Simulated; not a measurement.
# Y4F4S4, PBE: a self-consistent calculation at fixed positions

Program: an electronic-structure code (development build), plane waves with its own PAW datasets. The cell matches entry 1521891 of the Crystallography Open Database, at 0.998 times its volume per atom.

## Input

Lengths are in Å, energies in eV and positions fractional. Keys for the starting density, mixing and convergence are left out.

```yaml
crystal:
  lattice:
    - [4.048447, 0.0, 0.0]
    - [-2.024224, 3.506059, 0.0]
    - [0.0, 0.0, 16.658261]
  atoms:
    - { symbol: "Y", position: [0.3333, 0.6667, 0.25] }
    - { symbol: "Y", position: [0.6666, 0.3333, 0.75] }
    - { symbol: F, position: [0.3333, 0.6667, 0.75] }
    - { symbol: F, position: [0.6666, 0.3333, 0.25] }
    - { symbol: S, position: [0.3333, 0.6667, 0.08523] }
    - { symbol: S, position: [0.6666, 0.3333, 0.58523] }
    - { symbol: S, position: [0.3333, 0.6667, 0.41477] }
    - { symbol: S, position: [0.6667, 0.3334, 0.91477] }
    - { symbol: F, position: [0.0, 0.0, 0.25] }
    - { symbol: F, position: [0.0, 0.0, 0.75] }
    - { symbol: "Y", position: [0.0, 0.0, 0.0] }
    - { symbol: "Y", position: [0.0, 0.0, 0.5] }
kpoints:
  mp_grid: { grid: [5, 5, 1], shift: [0.0, 0.0, 0.0] }
magnetization:
  spin_polarized: false
scf:
  occupations: { method: fermi_dirac }
  lower_state_search: "off"
hamiltonian:
  pseudopotentials: { kind: paw }
  xc: pbe
basis:
  ecutwfc: 420
```

## Result

- Free energy: -22261.0597 eV per cell, -1855.0883 eV per atom (its zero depends on the PAW datasets)
- Energy extrapolated to zero smearing: -22261.0597 eV per cell
- Valence electrons: 96
- k-points at the start of the run: 13
- Spin: not polarised

Electrons near each atom are the smooth valence density's integral over a sphere (radii in Å: Y 1.40, F 0.96, S 1.32). The spheres may overlap, only waves up to 11 Å⁻¹ are summed, and the values aren't ionic charges.

| Atom | Electrons |
|---|---|
| Y 1 | 8.78 |
| Y 2 | 8.78 |
| F 3 | 6.75 |
| F 4 | 6.75 |
| S 5 | 5.45 |
| S 6 | 5.45 |
| S 7 | 5.45 |
| S 8 | 5.45 |
| F 9 | 6.75 |
| F 10 | 6.75 |
| Y 11 | 8.83 |
| Y 12 | 8.83 |

Long-wave Fourier components of the smooth valence density, as its integral over the cell times exp(-iG·r), in electrons:

| h k l | d, Å | Re | Im |
|---|---|---|---|
| 0 0 2 | 8.329 | -16.7 | 0.00 |
| 0 0 4 | 4.165 | 44.1 | 0.00 |
| 0 1 0 | 3.506 | 5.18 | 0.00 |
| 1 -1 0 | 3.506 | 5.17 | -0.01 |
| 1 0 0 | 3.506 | 5.17 | 0.00 |
| 0 1 1 | 3.431 | 5.99 | 0.00 |
| 0 1 -1 | 3.431 | -6.00 | 0.00 |
| 1 -1 1 | 3.431 | 5.99 | 0.00 |
| 1 -1 -1 | 3.431 | -5.99 | 0.00 |
| 1 0 1 | 3.431 | -5.99 | 0.00 |
| 1 0 -1 | 3.431 | 6.00 | 0.00 |
| 0 1 2 | 3.231 | 8.27 | 0.00 |
| 0 1 -2 | 3.231 | 8.28 | 0.00 |
| 1 -1 2 | 3.231 | 8.28 | 0.00 |

This state isn't known to be the ground state.
